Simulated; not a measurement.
# Ca4C8, BLYP: a self-consistent calculation at fixed positions

Program: an electronic-structure code (development build), plane waves with its own PAW datasets. The cell is a slab in vacuum. It was generated, and needn't be a real material.

## Input

Lengths are in Å, energies in eV and positions fractional. Keys for the starting density, mixing and convergence are left out.

```yaml
crystal:
  lattice:
    - [5.723329, 0.0, 0.0]
    - [0.561573, 7.976424, 0.0]
    - [0.0, 0.0, 11.411995]
  atoms:
    - { symbol: Ca, position: [0.223014, 0.68786, 0.337754] }
    - { symbol: Ca, position: [0.753102, 0.946765, 0.146686] }
    - { symbol: Ca, position: [0.222618, 0.20767, 0.334971] }
    - { symbol: Ca, position: [0.736489, 0.458514, 0.153543] }
    - { symbol: C, position: [0.886985, 0.339919, 0.317414] }
    - { symbol: C, position: [0.088552, 0.443042, 0.255355] }
    - { symbol: C, position: [0.865684, 0.57485, 0.332754] }
    - { symbol: C, position: [0.122332, 0.937478, 0.027666] }
    - { symbol: C, position: [0.574955, 0.04533, 0.320586] }
    - { symbol: C, position: [0.389893, 0.453015, 0.034781] }
    - { symbol: C, position: [0.576212, 0.853121, 0.34215] }
    - { symbol: C, position: [0.369573, 0.93997, 0.26261] }
kpoints:
  mp_grid: { grid: [3, 3, 1], shift: [0.5, 0.0, 0.0] }
magnetization:
  spin_polarized: false
scf:
  occupations: { method: fermi_dirac }
  lower_state_search: "off"
hamiltonian:
  pseudopotentials: { kind: paw }
  xc: blyp
basis:
  ecutwfc: 420
```

## Result

- Free energy: -9280.3406 eV per cell, -773.3617 eV per atom (its zero depends on the PAW datasets)
- Energy extrapolated to zero smearing: -9280.0619 eV per cell
- Valence electrons: 72
- k-points at the start of the run: 5
- Spin: not polarised

Electrons near each atom are the smooth valence density's integral over a sphere (radii in Å: Ca 1.40, C 1.06). The spheres may overlap, only waves up to 11 Å⁻¹ are summed, and the values aren't ionic charges.

| Atom | Electrons |
|---|---|
| Ca 1 | 8.63 |
| Ca 2 | 8.48 |
| Ca 3 | 8.85 |
| Ca 4 | 8.71 |
| C 5 | 3.72 |
| C 6 | 3.81 |
| C 7 | 3.49 |
| C 8 | 3.04 |
| C 9 | 3.91 |
| C 10 | 3.06 |
| C 11 | 3.84 |
| C 12 | 3.87 |

Long-wave Fourier components of the smooth valence density, as its integral over the cell times exp(-iG·r), in electrons:

| h k l | d, Å | Re | Im |
|---|---|---|---|
| 0 0 1 | 11.412 | 1.34 | -54.2 |
| 0 1 0 | 7.976 | -0.96 | 1.14 |
| 0 1 1 | 6.538 | 0.39 | 1.10 |
| 0 1 -1 | 6.538 | 0.01 | -1.03 |
| 1 0 0 | 5.709 | 1.40 | -0.87 |
| 0 0 2 | 5.706 | -21.0 | 9.03 |
| 1 0 1 | 5.106 | 0.17 | 6.91 |
| 1 0 -1 | 5.106 | -2.04 | 9.70 |
| 1 1 0 | 4.805 | -7.84 | -3.74 |
| 0 1 2 | 4.641 | 0.71 | 1.55 |
| 0 1 -2 | 4.641 | 1.14 | 1.25 |
| 1 -1 0 | 4.495 | -6.99 | 1.56 |
| 1 1 1 | 4.428 | 4.40 | 13.3 |
| 1 1 -1 | 4.428 | 13.4 | -6.96 |

This state isn't known to be the ground state.
